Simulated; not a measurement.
# Li2V6, PBE with spin-orbit coupling: a self-consistent calculation at fixed positions

Program: an electronic-structure code (development build), plane waves with its own PAW datasets. The cell is a known structure type with other elements put in, at an estimated volume. It was generated, and needn't be a real material.

## Input

Lengths are in Å, energies in eV and positions fractional. Keys for the starting density, mixing and convergence are left out.

```yaml
crystal:
  lattice:
    - [4.63617534, 0.0, 0.0]
    - [0.0, 4.63617534, 0.0]
    - [0.0, 0.0, 4.63617534]
  atoms:
    - { symbol: Li, position: [0.0, 0.0, 0.0] }
    - { symbol: Li, position: [0.5, 0.5, 0.5] }
    - { symbol: V, position: [0.25, 0.0, 0.5], spin: 2, spin_axis: [0.0, 0.0, 1.0] }
    - { symbol: V, position: [0.5, 0.75, 0.0], spin: 2, spin_axis: [0.0, 0.0, 1.0] }
    - { symbol: V, position: [0.75, 0.0, 0.5], spin: 2, spin_axis: [0.0, 0.0, 1.0] }
    - { symbol: V, position: [0.5, 0.25, 0.0], spin: 2, spin_axis: [0.0, 0.0, 1.0] }
    - { symbol: V, position: [0.0, 0.5, 0.75], spin: 2, spin_axis: [0.0, 0.0, 1.0] }
    - { symbol: V, position: [0.0, 0.5, 0.25], spin: 2, spin_axis: [0.0, 0.0, 1.0] }
kpoints:
  mp_grid: { grid: [4, 4, 4], shift: [0.5, 0.5, 0.5] }
magnetization:
  noncollinear: true
  spin_orbit: true
scf:
  occupations: { method: fermi_dirac }
hamiltonian:
  pseudopotentials: { kind: paw_fr }
  xc: pbe
basis:
  ecutwfc: 420
```

## Result

- Free energy: -17881.0604 eV per cell, -2235.1326 eV per atom (its zero depends on the PAW datasets)
- Energy extrapolated to zero smearing: -17880.8790 eV per cell
- Valence electrons: 84
- k-points at the start of the run: 6
- Spin: spinor wavefunctions, with every site's spin moment under 0.01 μB

Electrons near each atom are the smooth valence density's integral over a sphere (radii in Å: Li 1.40, V 1.40). The spheres may overlap, only waves up to 11 Å⁻¹ are summed, and the values aren't ionic charges.

| Atom | Electrons |
|---|---|
| Li 1 | 3.68 |
| Li 2 | 3.68 |
| V 3 | 12.53 |
| V 4 | 12.53 |
| V 5 | 12.53 |
| V 6 | 12.53 |
| V 7 | 12.53 |
| V 8 | 12.53 |

Long-wave Fourier components of the smooth valence density, as its integral over the cell times exp(-iG·r), in electrons:

| h k l | d, Å | Re | Im |
|---|---|---|---|
| 0 1 1 | 3.278 | -13.7 | 0.00 |
| 0 1 -1 | 3.278 | -13.7 | 0.00 |
| 1 0 1 | 3.278 | -13.7 | 0.00 |
| 1 0 -1 | 3.278 | -13.7 | 0.00 |
| 1 1 0 | 3.278 | -13.7 | 0.00 |
| 1 -1 0 | 3.278 | -13.7 | 0.00 |
| 0 0 2 | 2.318 | 16.8 | 0.00 |
| 0 2 0 | 2.318 | 16.8 | 0.00 |
| 2 0 0 | 2.318 | 16.8 | 0.00 |
| 0 1 2 | 2.073 | 23.6 | 0.00 |
| 0 1 -2 | 2.073 | 23.6 | 0.00 |
| 0 2 1 | 2.073 | -23.6 | 0.00 |
| 0 2 -1 | 2.073 | -23.6 | 0.00 |
| 1 0 2 | 2.073 | -23.6 | 0.00 |

This state isn't known to be the ground state.
